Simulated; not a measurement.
# PrO4BrBi2, r2SCAN: a self-consistent calculation at fixed positions

Program: an electronic-structure code (development build), plane waves with its own PAW datasets. The cell is a crystal's, with a point defect. It was generated, and needn't be a real material.

## Input

Lengths are in Å, energies in eV and positions fractional. Keys for the starting density, mixing and convergence are left out.

```yaml
crystal:
  lattice:
    - [3.971615, 0.03066, 0.03503]
    - [0.03066, 4.03165, 0.058979]
    - [0.08267, 0.139193, 9.105142]
  atoms:
    - { symbol: Pr, position: [0.982625, 0.991909, 0.996093] }
    - { symbol: O, position: [0.503465, 0.986572, 0.844107] }
    - { symbol: O, position: [0.011975, 0.517472, 0.843976] }
    - { symbol: O, position: [0.491585, 0.003676, 0.144375] }
    - { symbol: O, position: [0.006463, 0.485081, 0.149465] }
    - { symbol: Br, position: [0.005925, 0.999103, 0.508011] }
    - { symbol: Bi, position: [0.495983, 0.506704, 0.723356] }
    - { symbol: Bi, position: [0.493466, 0.482633, 0.273434] }
kpoints:
  mp_grid: { grid: [5, 5, 2], shift: [0.5, 0.5, 0.5] }
magnetization:
  spin_polarized: false
scf:
  occupations: { method: cold, width: 0.0268 }
  lower_state_search: standard
hamiltonian:
  pseudopotentials: { kind: paw }
  xc: r2scan
total_charge: -2
basis:
  ecutwfc: 500
```

## Result

- Free energy: -36818.8892 eV per cell, -4602.3611 eV per atom (its zero depends on the PAW datasets)
- Valence electrons: 76
- Spin: not polarised

Electrons near each atom are the smooth valence density's integral over a sphere (radii in Å: Pr 1.40, O 0.95, Br 1.40, Bi 1.40). The spheres may overlap, only waves up to 11 Å⁻¹ are summed, and the values aren't ionic charges.

| Atom | Electrons |
|---|---|
| Pr 1 | 10.61 |
| O 2 | 5.75 |
| O 3 | 5.75 |
| O 4 | 5.73 |
| O 5 | 5.73 |
| Br 6 | 6.22 |
| Bi 7 | 12.92 |
| Bi 8 | 12.89 |

Long-wave Fourier components of the smooth valence density, as its integral over the cell times exp(-iG·r), in electrons:

| h k l | d, Å | Re | Im |
|---|---|---|---|
| 0 0 1 | 9.101 | 14.6 | 0.94 |
| 0 0 2 | 4.551 | -14.1 | -0.87 |
| 0 1 0 | 4.030 | -8.00 | 0.15 |
| 1 0 0 | 3.971 | -8.14 | -0.72 |
| 0 1 1 | 3.726 | 3.82 | 1.08 |
| 1 0 1 | 3.663 | 5.82 | 0.90 |
| 0 1 -1 | 3.645 | 9.11 | 0.17 |
| 1 0 -1 | 3.616 | 6.40 | 0.29 |
| 0 1 2 | 3.062 | 23.3 | 0.86 |
| 0 0 3 | 3.034 | -7.46 | -0.39 |
| 1 0 2 | 3.018 | 23.1 | 1.53 |
| 0 1 -2 | 2.973 | 24.4 | 0.40 |
| 1 0 -2 | 2.966 | 23.0 | 0.82 |
| 1 1 0 | 2.850 | 5.25 | 1.91 |

This state isn't known to be the ground state.
